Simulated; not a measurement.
# Ag2Se4Cr2, r2SCAN with spin-orbit coupling: a self-consistent calculation at fixed positions

Program: an electronic-structure code (development build), plane waves with its own PAW datasets. The cell is a known structure type with other elements put in, then strained and with its atoms displaced. It was generated, and needn't be a real material.

## Input

Lengths are in Å, energies in eV and positions fractional. Keys for the starting density, mixing and convergence are left out.

```yaml
crystal:
  lattice:
    - [-0.059013, 5.807114, 0.109477]
    - [6.074684, -0.059013, -0.096172]
    - [3.094626, 2.775253, -5.352144]
  atoms:
    - { symbol: Ag, position: [0.99424, 0.043352, 0.008483] }
    - { symbol: Ag, position: [0.758695, 0.243813, 0.502756] }
    - { symbol: Se, position: [0.327944, 0.344273, 0.781295] }
    - { symbol: Se, position: [0.611596, 0.17157, 0.223304] }
    - { symbol: Se, position: [0.862848, 0.853732, 0.796084] }
    - { symbol: Se, position: [0.13385, 0.624917, 0.260333] }
    - { symbol: Cr, position: [0.560369, 0.54224, 0.983417], spin: 3, spin_axis: [0.45665, 0.40953, -0.78978] }
    - { symbol: Cr, position: [0.224312, 0.750846, 0.495813], spin: 3, spin_axis: [0.45665, 0.40953, -0.78978] }
kpoints:
  mp_grid: { grid: [4, 4, 4], shift: [0.0, 0.5, 0.5] }
magnetization:
  noncollinear: true
  spin_orbit: true
scf:
  occupations: { method: fermi_dirac }
hamiltonian:
  pseudopotentials: { kind: paw_fr }
  xc: r2scan
basis:
  ecutwfc: 500
```

## Result

- Free energy: -43855.0271 eV per cell, -5481.8784 eV per atom (its zero depends on the PAW datasets)
- Energy extrapolated to zero smearing: -43854.9750 eV per cell
- Valence electrons: 130
- k-points at the start of the run: 64
- Spin: spinor wavefunctions
- Total spin moment of the cell: about (2.7, 2.5, -4.7) μB

Electrons near each atom are the smooth valence density's integral over a sphere (radii in Å: Ag 1.40, Se 1.40, Cr 1.40). The spheres may overlap, only waves up to 11 Å⁻¹ are summed, and the values aren't ionic charges. The spin moments are the program's own, under a smooth weight round each atom that overlaps its neighbours', so an atom can show some of a neighbour's spin and they needn't add up to the total.

| Atom | Electrons | Spin moment (x, y, z), μB |
|---|---|---|
| Ag 1 | 18.53 | -0.04, -0.04, 0.08 |
| Ag 2 | 18.11 | -0.03, -0.02, 0.05 |
| Se 3 | 15.45 | -0.08, -0.07, 0.14 |
| Se 4 | 15.31 | -0.03, -0.03, 0.06 |
| Se 5 | 15.51 | -0.01, -0.01, 0.02 |
| Se 6 | 15.21 | -0.05, -0.05, 0.09 |
| Cr 7 | 13.66 | 1.25, 1.12, -2.17 |
| Cr 8 | 13.09 | 1.45, 1.30, -2.51 |

Long-wave Fourier components of the smooth valence density, as its integral over the cell times exp(-iG·r), in electrons:

| h k l | d, Å | Re | Im |
|---|---|---|---|
| 0 1 1 | 5.354 | 4.76 | 3.17 |
| 0 0 1 | 5.354 | 8.07 | -0.28 |
| 0 1 0 | 5.212 | 2.24 | -8.68 |
| 1 0 0 | 5.183 | 9.16 | 6.43 |
| 1 0 1 | 5.025 | 0.81 | 4.58 |
| 1 -1 0 | 4.236 | 0.25 | -0.54 |
| 1 1 1 | 4.156 | -1.58 | -16.4 |
| 1 -1 -1 | 3.404 | 54.9 | -43.0 |
| 1 1 0 | 3.291 | 39.3 | 36.5 |
| 1 1 2 | 3.275 | 40.8 | -52.2 |
| 1 -1 1 | 3.246 | 45.9 | 46.9 |
| 0 1 2 | 3.120 | -0.64 | -6.55 |
| 1 0 -1 | 3.091 | 1.49 | 1.55 |
| 0 2 1 | 3.036 | -1.57 | -6.73 |

This state isn't known to be the ground state.
